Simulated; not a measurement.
# Co4O8, r2SCAN: a self-consistent calculation at fixed positions

Program: an electronic-structure code (development build), plane waves with its own PAW datasets. The cell is a known structure type with other elements put in, at an estimated volume. It was generated, and needn't be a real material.

## Input

Lengths are in Å, energies in eV and positions fractional. Keys for the starting density, mixing and convergence are left out.

```yaml
crystal:
  lattice:
    - [8.588176, 0.0, 0.0]
    - [0.0, 4.244509, 0.0]
    - [0.0, 0.0, 2.960734]
  atoms:
    - { symbol: Co, position: [0.0, 0.0, 0.0], spin: 3.0 }
    - { symbol: Co, position: [0.5, 0.0, 0.0], spin: 3.0 }
    - { symbol: Co, position: [0.25, 0.5, 0.5], spin: 3.0 }
    - { symbol: Co, position: [0.75, 0.5, 0.5], spin: 3.0 }
    - { symbol: O, position: [0.15505, 0.3005, 0.0] }
    - { symbol: O, position: [0.65505, 0.3005, 0.0] }
    - { symbol: O, position: [0.34495, 0.6995, 0.0] }
    - { symbol: O, position: [0.84495, 0.6995, 0.0] }
    - { symbol: O, position: [0.40505, 0.1995, 0.5] }
    - { symbol: O, position: [0.90505, 0.1995, 0.5] }
    - { symbol: O, position: [0.09495, 0.8005, 0.5] }
    - { symbol: O, position: [0.59495, 0.8005, 0.5] }
kpoints:
  mp_grid: { grid: [2, 4, 6], shift: [0.0, 0.5, 0.5] }
magnetization:
  spin_polarized: true
scf:
  occupations: { method: fermi_dirac }
hamiltonian:
  pseudopotentials: { kind: paw }
  xc: r2scan
basis:
  ecutwfc: 500
```

## Result

- Free energy: -25067.1543 eV per cell, -2088.9295 eV per atom (its zero depends on the PAW datasets)
- Energy extrapolated to zero smearing: -25067.1052 eV per cell
- Valence electrons: 116
- k-points at the start of the run: 12
- Spin: collinear
- Total spin moment of the cell: about 4.1 μB

Electrons near each atom are the smooth valence density's integral over a sphere (radii in Å: Co 1.39, O 0.95). The spheres may overlap, only waves up to 11 Å⁻¹ are summed, and the values aren't ionic charges. The spin moments are the program's own, from other spheres that don't overlap.

| Atom | Electrons | Spin moment, μB |
|---|---|---|
| Co 1 | 18.03 | 0.57 |
| Co 2 | 18.03 | 0.57 |
| Co 3 | 18.03 | 0.57 |
| Co 4 | 18.03 | 0.57 |
| O 5 | 5.67 | 0.20 |
| O 6 | 5.67 | 0.20 |
| O 7 | 5.67 | 0.20 |
| O 8 | 5.67 | 0.20 |
| O 9 | 5.67 | 0.20 |
| O 10 | 5.67 | 0.20 |
| O 11 | 5.67 | 0.20 |
| O 12 | 5.67 | 0.20 |

Long-wave Fourier components of the smooth valence density, as the integral over the cell of the density times exp(-iG·r), in electrons:

| h k l | d, Å | Re | Im |
|---|---|---|---|
| 2 1 0 | 3.019 | 53.4 | 0.00 |
| 2 -1 0 | 3.019 | 53.4 | 0.00 |
| 2 0 1 | 2.438 | 32.9 | 0.00 |
| 2 0 -1 | 2.438 | 32.9 | 0.00 |
| 0 1 1 | 2.428 | 34.5 | 0.00 |
| 0 1 -1 | 2.428 | 34.5 | 0.00 |
| 4 0 0 | 2.147 | 21.3 | 0.00 |
| 0 2 0 | 2.122 | 19.2 | 0.00 |
| 2 1 1 | 2.114 | -22.7 | 0.00 |
| 2 1 -1 | 2.114 | -22.7 | 0.00 |
| 2 -1 1 | 2.114 | 22.7 | 0.00 |
| 2 -1 -1 | 2.114 | 22.7 | 0.00 |
| 4 1 0 | 1.916 | 14.7 | 0.00 |
| 4 -1 0 | 1.916 | -14.7 | 0.00 |

This state isn't known to be the ground state.
